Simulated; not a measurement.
# Tl, PBE: a self-consistent calculation at fixed positions

Program: an electronic-structure code (development build), plane waves with its own PAW datasets. The system is an isolated atom, molecule or cluster in a periodic box.

## Input

Lengths are in Å, energies in eV and positions fractional. Keys for the starting density, mixing and convergence are left out.

```yaml
crystal:
  lattice:
    - [8.532494, 0.0, 0.0]
    - [0.0, 5.741669, 0.0]
    - [0.0, 0.0, 7.380087]
  atoms:
    - { symbol: Tl, position: [0.87158, 0.835062, 0.943162] }
kpoints:
  mp_grid: { grid: [1, 1, 1], shift: [0.0, 0.0, 0.0] }
magnetization:
  spin_polarized: false
scf:
  occupations: { method: fermi_dirac }
  lower_state_search: "off"
hamiltonian:
  pseudopotentials: { kind: paw }
  xc: pbe
basis:
  ecutwfc: 420
```

## Result

- Free energy: -11442.2246 eV per cell, -11442.2246 eV per atom (its zero depends on the PAW datasets)
- Energy extrapolated to zero smearing: -11442.1149 eV per cell
- Valence electrons: 13
- k-points at the start of the run: 1
- Spin: not polarised

Electrons near each atom are the smooth valence density's integral over a sphere (radii in Å: Tl 1.40). The spheres may overlap, only waves up to 11 Å⁻¹ are summed, and the values aren't ionic charges.

| Atom | Electrons |
|---|---|
| Tl 1 | 11.13 |

Long-wave Fourier components of the smooth valence density, as its integral over the cell times exp(-iG·r), in electrons:

| h k l | d, Å | Re | Im |
|---|---|---|---|
| 1 0 0 | 8.533 | 8.09 | 8.44 |
| 0 0 1 | 7.380 | 10.7 | 4.00 |
| 0 1 0 | 5.742 | 5.46 | 9.22 |
| 1 0 1 | 5.582 | 4.13 | 9.58 |
| 1 0 -1 | 5.582 | 9.39 | 4.53 |
| 1 1 0 | 4.764 | -2.64 | 9.46 |
| 1 -1 0 | 4.764 | 9.57 | -2.24 |
| 0 1 1 | 4.532 | 1.70 | 9.46 |
| 0 1 -1 | 4.532 | 7.49 | 6.04 |
| 2 0 0 | 4.266 | -0.39 | 8.98 |
| 1 1 1 | 4.002 | -5.23 | 7.17 |
| 1 1 -1 | 4.002 | 0.75 | 8.85 |
| 1 -1 1 | 4.002 | 8.81 | 1.13 |
| 1 -1 -1 | 4.002 | 7.39 | -4.91 |

This state isn't known to be the ground state.
